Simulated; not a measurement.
# YTe3B, a composed functional: a self-consistent calculation at fixed positions

Program: an electronic-structure code (development build), plane waves with its own PAW datasets. The cell is a known structure type with other elements put in, then strained and with its atoms displaced. It was generated, and needn't be a real material.

## Input

Lengths are in Å, energies in eV and positions fractional. Keys for the starting density, mixing and convergence are left out.

```yaml
crystal:
  lattice:
    - [5.157132, -0.01282, 0.014623]
    - [-0.01282, 5.200665, 0.019046]
    - [0.014623, 0.019046, 5.107952]
  atoms:
    - { symbol: "Y", position: [0.941704, 0.006631, 0.000131] }
    - { symbol: Te, position: [0.047792, 0.47984, 0.521232] }
    - { symbol: Te, position: [0.512062, 0.974894, 0.506423] }
    - { symbol: Te, position: [0.53685, 0.532221, 0.002964] }
    - { symbol: B, position: [0.451158, 0.534091, 0.427859] }
kpoints:
  mp_grid: { grid: [4, 4, 4], shift: [0.0, 0.0, 0.5] }
magnetization:
  spin_polarized: false
scf:
  occupations: { method: fermi_dirac }
  lower_state_search: "off"
hamiltonian:
  pseudopotentials: { kind: paw }
  xc: { exchange: { pbe: 0.68, rpw86: 0.32 }, correlation: pbe }
basis:
  ecutwfc: 420
```

## Result

- Free energy: -25006.9475 eV per cell, -5001.3895 eV per atom (its zero depends on the PAW datasets)
- Energy extrapolated to zero smearing: -25006.9119 eV per cell
- Valence electrons: 62
- k-points at the start of the run: 32
- Spin: not polarised

Electrons near each atom are the smooth valence density's integral over a sphere (radii in Å: Y 1.40, Te 1.40, B 1.15). The spheres may overlap, only waves up to 11 Å⁻¹ are summed, and the values aren't ionic charges.

| Atom | Electrons |
|---|---|
| Y 1 | 8.63 |
| Te 2 | 14.17 |
| Te 3 | 14.11 |
| Te 4 | 14.16 |
| B 5 | 2.72 |

Long-wave Fourier components of the smooth valence density, as its integral over the cell times exp(-iG·r), in electrons:

| h k l | d, Å | Re | Im |
|---|---|---|---|
| 0 1 0 | 5.200 | -7.10 | 3.18 |
| 1 0 0 | 5.157 | -7.96 | 2.41 |
| 0 0 1 | 5.108 | -6.98 | 1.03 |
| 1 -1 0 | 3.671 | -2.46 | 10.2 |
| 0 1 1 | 3.658 | -2.75 | 1.24 |
| 1 1 0 | 3.653 | -4.21 | -1.37 |
| 1 0 1 | 3.639 | -2.60 | 9.58 |
| 0 1 -1 | 3.631 | -3.37 | 1.29 |
| 1 0 -1 | 3.619 | -3.10 | 5.76 |
| 1 1 1 | 2.984 | 30.3 | -5.55 |
| 1 -1 -1 | 2.983 | 30.8 | -2.65 |
| 1 -1 1 | 2.979 | 30.1 | -7.03 |
| 1 1 -1 | 2.958 | 30.5 | -0.85 |
| 0 2 0 | 2.600 | 28.4 | 0.53 |

This state isn't known to be the ground state.
